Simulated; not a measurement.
# O8Na4Er4, r2SCAN: a self-consistent calculation at fixed positions

Program: an electronic-structure code (development build), plane waves with its own PAW datasets. The cell is strained, with displaced atoms. It was generated, and needn't be a real material.

## Input

Lengths are in Å, energies in eV and positions fractional. Keys for the starting density, mixing and convergence are left out.

```yaml
crystal:
  lattice:
    - [-0.08085, 6.455891, 3.294371]
    - [4.801296, 0.019734, 3.230363]
    - [5.000375, 0.008563, -3.335405]
  atoms:
    - { symbol: O, position: [0.130026, 0.176269, 0.060167] }
    - { symbol: O, position: [0.122636, 0.701671, 0.566942] }
    - { symbol: O, position: [0.873828, 0.8305, 0.939777] }
    - { symbol: O, position: [0.872918, 0.310211, 0.418501] }
    - { symbol: O, position: [0.624626, 0.934273, 0.257892] }
    - { symbol: O, position: [0.62261, 0.433545, 0.864398] }
    - { symbol: O, position: [0.378298, 0.067863, 0.727202] }
    - { symbol: O, position: [0.370562, 0.562894, 0.134083] }
    - { symbol: Na, position: [0.126612, 0.438495, 0.317601] }
    - { symbol: Na, position: [0.883344, 0.564814, 0.68933] }
    - { symbol: Na, position: [0.622137, 0.186666, 0.559981] }
    - { symbol: Na, position: [0.374561, 0.813097, 0.445953] }
    - { symbol: Er, position: [0.61937, 0.692682, 0.062185] }
    - { symbol: Er, position: [0.378306, 0.316725, 0.942525] }
    - { symbol: Er, position: [0.112451, 0.942361, 0.806127] }
    - { symbol: Er, position: [0.885295, 0.048504, 0.193387] }
kpoints:
  mp_grid: { grid: [3, 4, 4], shift: [0.0, 0.5, 0.0] }
magnetization:
  spin_polarized: false
scf:
  occupations: { method: fermi_dirac }
hamiltonian:
  pseudopotentials: { kind: paw }
  xc: r2scan
basis:
  ecutwfc: 500
```

## Result

- Free energy: -58913.0939 eV per cell, -3682.0684 eV per atom (its zero depends on the PAW datasets)
- Energy extrapolated to zero smearing: -58912.4203 eV per cell
- Valence electrons: 172
- k-points at the start of the run: 24
- Spin: not polarised

Electrons near each atom are the smooth valence density's integral over a sphere (radii in Å: O 0.95, Na 1.40, Er 1.40). The spheres may overlap, only waves up to 11 Å⁻¹ are summed, and the values aren't ionic charges.

| Atom | Electrons |
|---|---|
| O 1 | 5.69 |
| O 2 | 5.72 |
| O 3 | 5.72 |
| O 4 | 5.70 |
| O 5 | 5.76 |
| O 6 | 5.74 |
| O 7 | 5.72 |
| O 8 | 5.76 |
| Na 9 | 8.50 |
| Na 10 | 8.49 |
| Na 11 | 8.47 |
| Na 12 | 8.47 |
| Er 13 | 20.27 |
| Er 14 | 20.29 |
| Er 15 | 20.13 |
| Er 16 | 20.16 |

Long-wave Fourier components of the smooth valence density, as the integral over the cell of the density times exp(-iG·r), in electrons:

| h k l | d, Å | Re | Im |
|---|---|---|---|
| 1 0 0 | 6.450 | 1.18 | -0.58 |
| 0 0 1 | 5.106 | 33.0 | -0.55 |
| 1 0 -1 | 5.104 | -34.0 | 0.19 |
| 1 1 0 | 4.954 | 13.1 | 2.67 |
| 0 1 0 | 4.932 | 13.7 | 1.37 |
| 0 1 1 | 4.897 | -0.41 | 0.12 |
| 1 1 1 | 3.911 | -1.03 | 1.64 |
| 1 -1 -1 | 3.889 | 3.15 | 2.54 |
| 1 0 1 | 3.402 | 5.41 | 0.74 |
| 2 0 -1 | 3.401 | -5.62 | -1.62 |
| 2 1 0 | 3.362 | 24.3 | 0.37 |
| 1 -1 0 | 3.342 | 25.7 | 0.36 |
| 1 1 -1 | 3.282 | 1.19 | 0.14 |
| 2 0 0 | 3.225 | 6.55 | 0.07 |

This state isn't known to be the ground state. Spin polarisation was switched off, and a magnetic state may lie much lower.
